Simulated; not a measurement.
# AuCd, a composed functional: a self-consistent calculation at fixed positions

Program: an electronic-structure code (development build), plane waves with its own PAW datasets. The cell is a known structure type with other elements put in, then strained and with its atoms displaced. It was generated, and needn't be a real material.

## Input

Lengths are in Å, energies in eV and positions fractional. Keys for the starting density, mixing and convergence are left out.

```yaml
crystal:
  lattice:
    - [3.297336, -0.136247, -0.028653]
    - [-0.136247, 3.396652, -0.03309]
    - [-0.028653, -0.03309, 3.378475]
  atoms:
    - { symbol: Au, position: [0.052589, 0.056589, 0.950491] }
    - { symbol: Cd, position: [0.552125, 0.564549, 0.539615] }
kpoints:
  mp_grid: { grid: [3, 3, 3], shift: [0, 0, 0] }
magnetization:
  spin_polarized: false
scf:
  occupations: { method: fermi_dirac }
hamiltonian:
  pseudopotentials: { kind: paw }
  xc:
    exchange: pbe
    correlation: pbe
    exx: { coeff: 0.446, omega: 0.288 }
basis:
  ecutwfc: 420
```

## Result

The hybrid ran on the mesh above. Its free energy and density were then corrected to a 6×5×5 mesh, by adding the change that a PBE run showed between the two meshes.

- Free energy: -21415.8275 eV per cell, -10707.9138 eV per atom (its zero depends on the PAW datasets)
- Valence electrons: 39
- k-points at the start of the run: 14
- Spin: not polarised

Electrons near each atom are the smooth valence density's integral over a sphere (radii in Å: Au 1.40, Cd 1.40). The spheres may overlap, only waves up to 11 Å⁻¹ are summed, and the values aren't ionic charges.

| Atom | Electrons |
|---|---|
| Au 1 | 17.91 |
| Cd 2 | 18.82 |

Long-wave Fourier components of the smooth valence density, as its integral over the cell times exp(-iG·r), in electrons:

| h k l | d, Å | Re | Im |
|---|---|---|---|
| 0 1 0 | 3.388 | -1.17 | 1.21 |
| 0 0 1 | 3.378 | -1.73 | 7.57 |
| 1 0 0 | 3.289 | -1.51 | 0.48 |
| 1 -1 0 | 2.462 | 21.0 | 1.14 |
| 0 1 -1 | 2.417 | 18.5 | -7.54 |
| 1 0 -1 | 2.378 | 18.4 | -6.34 |
| 0 1 1 | 2.368 | 17.9 | -7.16 |
| 1 0 1 | 2.335 | 18.1 | -6.15 |
| 1 1 0 | 2.269 | 14.6 | -12.6 |
| 1 -1 1 | 1.991 | -2.48 | 3.90 |
| 1 -1 -1 | 1.988 | -2.02 | -4.95 |
| 1 1 -1 | 1.907 | -4.21 | -1.39 |
| 1 1 1 | 1.861 | 1.08 | 4.76 |
| 0 2 0 | 1.694 | 8.94 | -8.67 |

This state isn't known to be the ground state.
